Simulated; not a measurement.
# Cl2Ag5S4P, r2SCAN: a self-consistent calculation at fixed positions

Program: an electronic-structure code (development build), plane waves with its own PAW datasets. The cell is strained, with displaced atoms. It was generated, and needn't be a real material.

## Input

Lengths are in Å, energies in eV and positions fractional. Keys for the starting density, mixing and convergence are left out.

```yaml
crystal:
  lattice:
    - [-7.316568, -0.043836, -0.096903]
    - [0.081849, -0.091779, 6.267808]
    - [0.073889, 5.416102, 3.052193]
  atoms:
    - { symbol: Cl, position: [0.510051, 0.288154, 0.66375] }
    - { symbol: Cl, position: [0.518407, 0.949267, 0.333683] }
    - { symbol: Ag, position: [0.792827, 0.68579, 0.355567] }
    - { symbol: Ag, position: [0.220643, 0.056641, 0.612343] }
    - { symbol: Ag, position: [0.241789, 0.683659, 0.378336] }
    - { symbol: Ag, position: [0.76207, 0.040738, 0.626004] }
    - { symbol: S, position: [0.989004, 0.087475, 0.297188] }
    - { symbol: S, position: [0.983692, 0.437836, 0.683808] }
    - { symbol: Ag, position: [0.479152, 0.40213, 0.9873] }
    - { symbol: S, position: [0.787187, 0.661875, 0.998193] }
    - { symbol: S, position: [0.234587, 0.650474, 0.005593] }
    - { symbol: P, position: [0.008526, 0.469536, 0.999689] }
kpoints:
  mp_grid: { grid: [3, 3, 4], shift: [0.0, 0.5, 0.0] }
magnetization:
  spin_polarized: false
scf:
  occupations: { method: fermi_dirac }
  lower_state_search: "off"
hamiltonian:
  pseudopotentials: { kind: paw }
  xc: r2scan
basis:
  ecutwfc: 500
```

## Result

- Free energy: -44573.2571 eV per cell, -3714.4381 eV per atom (its zero depends on the PAW datasets)
- Energy extrapolated to zero smearing: -44573.2570 eV per cell
- Valence electrons: 138
- k-points at the start of the run: 19
- Spin: not polarised

Electrons near each atom are the smooth valence density's integral over a sphere (radii in Å: Cl 1.28, Ag 1.40, S 1.32, P 1.39). The spheres may overlap, only waves up to 11 Å⁻¹ are summed, and the values aren't ionic charges.

| Atom | Electrons |
|---|---|
| Cl 1 | 6.28 |
| Cl 2 | 6.27 |
| Ag 3 | 18.21 |
| Ag 4 | 17.97 |
| Ag 5 | 18.03 |
| Ag 6 | 18.05 |
| S 7 | 5.37 |
| S 8 | 5.54 |
| Ag 9 | 18.02 |
| S 10 | 5.66 |
| S 11 | 5.66 |
| P 12 | 5.44 |

Long-wave Fourier components of the smooth valence density, as its integral over the cell times exp(-iG·r), in electrons:

| h k l | d, Å | Re | Im |
|---|---|---|---|
| 1 0 0 | 7.314 | -3.52 | -0.96 |
| 0 1 0 | 5.505 | -0.07 | 9.94 |
| 0 0 1 | 5.460 | -26.1 | -0.99 |
| 0 1 1 | 5.365 | -2.06 | 4.53 |
| 1 -1 0 | 4.435 | 8.81 | -8.89 |
| 1 0 -1 | 4.402 | -14.8 | 2.24 |
| 1 -1 -1 | 4.387 | 9.57 | -8.56 |
| 1 1 0 | 4.363 | 5.16 | 15.8 |
| 1 0 1 | 4.349 | -14.7 | -2.67 |
| 1 1 1 | 4.267 | 4.61 | 12.3 |
| 2 0 0 | 3.657 | -28.8 | 6.78 |
| 0 1 -1 | 3.189 | -55.7 | -26.7 |
| 0 2 1 | 3.132 | -9.50 | 52.6 |
| 0 1 2 | 3.107 | -47.9 | -32.6 |

This state isn't known to be the ground state.
